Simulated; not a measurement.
# Ru2Pu2, PBE +U: a self-consistent calculation at fixed positions

Program: an electronic-structure code (development build), plane waves with its own PAW datasets. The cell matches entry 1522325 of the Crystallography Open Database, at 1.017 times its volume per atom.

## Input

Lengths are in Å, energies in eV and positions fractional. Keys for the starting density, mixing and convergence are left out.

```yaml
crystal:
  lattice:
    - [3.38244786, 0.0, 3.38244786]
    - [0.0, 3.38244786, 0.0]
    - [3.38244786, 0.0, -3.38244786]
  atoms:
    - { symbol: Ru, position: [0.0, 0.5, 0.5] }
    - { symbol: Ru, position: [0.5, 0.5, 0.0] }
    - { symbol: Pu, position: [0.0, 0.0, 0.0] }
    - { symbol: Pu, position: [0.5, 0.0, 0.5] }
kpoints:
  mp_grid: { grid: [4, 5, 4], shift: [0.0, 0.5, 0.0] }
magnetization:
  spin_polarized: true
scf:
  occupations: { method: fermi_dirac, width: 0.027 }
hamiltonian:
  pseudopotentials: { kind: paw }
  xc: pbe
  hubbard:
    projectors: all-electron-ortho-atomic
    sites: [{ species: Ru, l: d, u: 2.14, j: 0.91 }]
basis:
  ecutwfc: 420
```

## Result

- Free energy: -41899.3018 eV per cell, -10474.8255 eV per atom (its zero depends on the PAW datasets)
- Energy extrapolated to zero smearing: -41899.2900 eV per cell
- Valence electrons: 64
- k-points at the start of the run: 18
- Spin: collinear
- Total spin moment of the cell: about 9.1 μB

Electrons near each atom are the smooth valence density's integral over a sphere (radii in Å: Ru 1.40, Pu 1.40). The spheres may overlap, only waves up to 11 Å⁻¹ are summed, and the values aren't ionic charges. The spin moments are the program's own, from other spheres that don't overlap.

| Atom | Electrons | Spin moment, μB |
|---|---|---|
| Ru 1 | 15.22 | -0.77 |
| Ru 2 | 15.22 | -0.77 |
| Pu 3 | 13.49 | 4.73 |
| Pu 4 | 13.49 | 4.73 |

Long-wave Fourier components of the smooth valence density, as the integral over the cell of the density times exp(-iG·r), in electrons:

| h k l | d, Å | Re | Im |
|---|---|---|---|
| 0 1 0 | 3.382 | -4.23 | 0.00 |
| 1 0 1 | 3.382 | -4.22 | 0.00 |
| 1 0 -1 | 3.382 | -4.22 | 0.00 |
| 0 0 2 | 2.392 | 25.4 | 0.00 |
| 1 1 1 | 2.392 | 25.4 | 0.00 |
| 1 1 -1 | 2.392 | 25.4 | 0.00 |
| 1 -1 1 | 2.392 | 25.4 | 0.00 |
| 1 -1 -1 | 2.392 | 25.4 | 0.00 |
| 2 0 0 | 2.392 | 25.4 | 0.00 |
| 0 1 2 | 1.953 | -4.55 | 0.00 |
| 0 1 -2 | 1.953 | -4.55 | 0.00 |
| 2 1 0 | 1.953 | -4.55 | 0.00 |
| 2 -1 0 | 1.953 | -4.55 | 0.00 |
| 0 2 0 | 1.691 | 12.3 | 0.00 |

This state isn't known to be the ground state. An open f shell has many self-consistent states, and a run often ends in a higher one.
